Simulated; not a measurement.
# BiIn2, PBE: a self-consistent calculation at fixed positions

Program: an electronic-structure code (development build), plane waves with its own PAW datasets. The cell is a known structure type with other elements put in, then strained and with its atoms displaced. It was generated, and needn't be a real material.

## Input

Lengths are in Å, energies in eV and positions fractional. Keys for the starting density, mixing and convergence are left out.

```yaml
crystal:
  lattice:
    - [0.003331, 3.513492, 3.510929]
    - [3.514156, 0.002224, 3.512036]
    - [3.510933, 3.511377, 0.005447]
  atoms:
    - { symbol: Bi, position: [0.908295, 0.045346, 0.065319] }
    - { symbol: In, position: [0.259338, 0.314187, 0.109453] }
    - { symbol: In, position: [0.772438, 0.800593, 0.663735] }
kpoints:
  mp_grid: { grid: [5, 5, 5], shift: [0.0, 0.0, 0.0] }
magnetization:
  spin_polarized: false
scf:
  occupations: { method: fermi_dirac }
  lower_state_search: "off"
hamiltonian:
  pseudopotentials: { kind: paw }
  xc: pbe
basis:
  ecutwfc: 420
```

## Result

- Free energy: -23589.7876 eV per cell, -7863.2625 eV per atom (its zero depends on the PAW datasets)
- Energy extrapolated to zero smearing: -23589.7491 eV per cell
- Valence electrons: 41
- k-points at the start of the run: 63
- Spin: not polarised

Electrons near each atom are the smooth valence density's integral over a sphere (radii in Å: Bi 1.40, In 1.40). The spheres may overlap, only waves up to 11 Å⁻¹ are summed, and the values aren't ionic charges.

| Atom | Electrons |
|---|---|
| Bi 1 | 13.13 |
| In 2 | 11.52 |
| In 3 | 11.62 |

Long-wave Fourier components of the smooth valence density, as its integral over the cell times exp(-iG·r), in electrons:

| h k l | d, Å | Re | Im |
|---|---|---|---|
| 1 1 1 | 4.058 | 7.15 | -2.01 |
| 0 1 0 | 4.054 | 9.10 | -2.60 |
| 1 0 0 | 4.053 | 9.37 | 5.51 |
| 0 0 1 | 4.049 | 11.8 | -2.01 |
| 1 0 1 | 3.511 | -4.58 | -8.07 |
| 0 1 1 | 3.511 | -8.85 | -11.7 |
| 1 1 0 | 3.509 | -6.50 | 10.2 |
| 1 2 1 | 2.484 | 18.1 | -3.81 |
| 2 1 1 | 2.483 | 17.7 | 4.60 |
| 1 1 2 | 2.483 | 12.0 | 6.53 |
| 1 -1 0 | 2.483 | 16.1 | 7.94 |
| 0 1 -1 | 2.480 | 12.0 | -9.94 |
| 1 0 -1 | 2.479 | 11.9 | -3.80 |
| 1 2 2 | 2.118 | 5.75 | -1.85 |

This state isn't known to be the ground state.
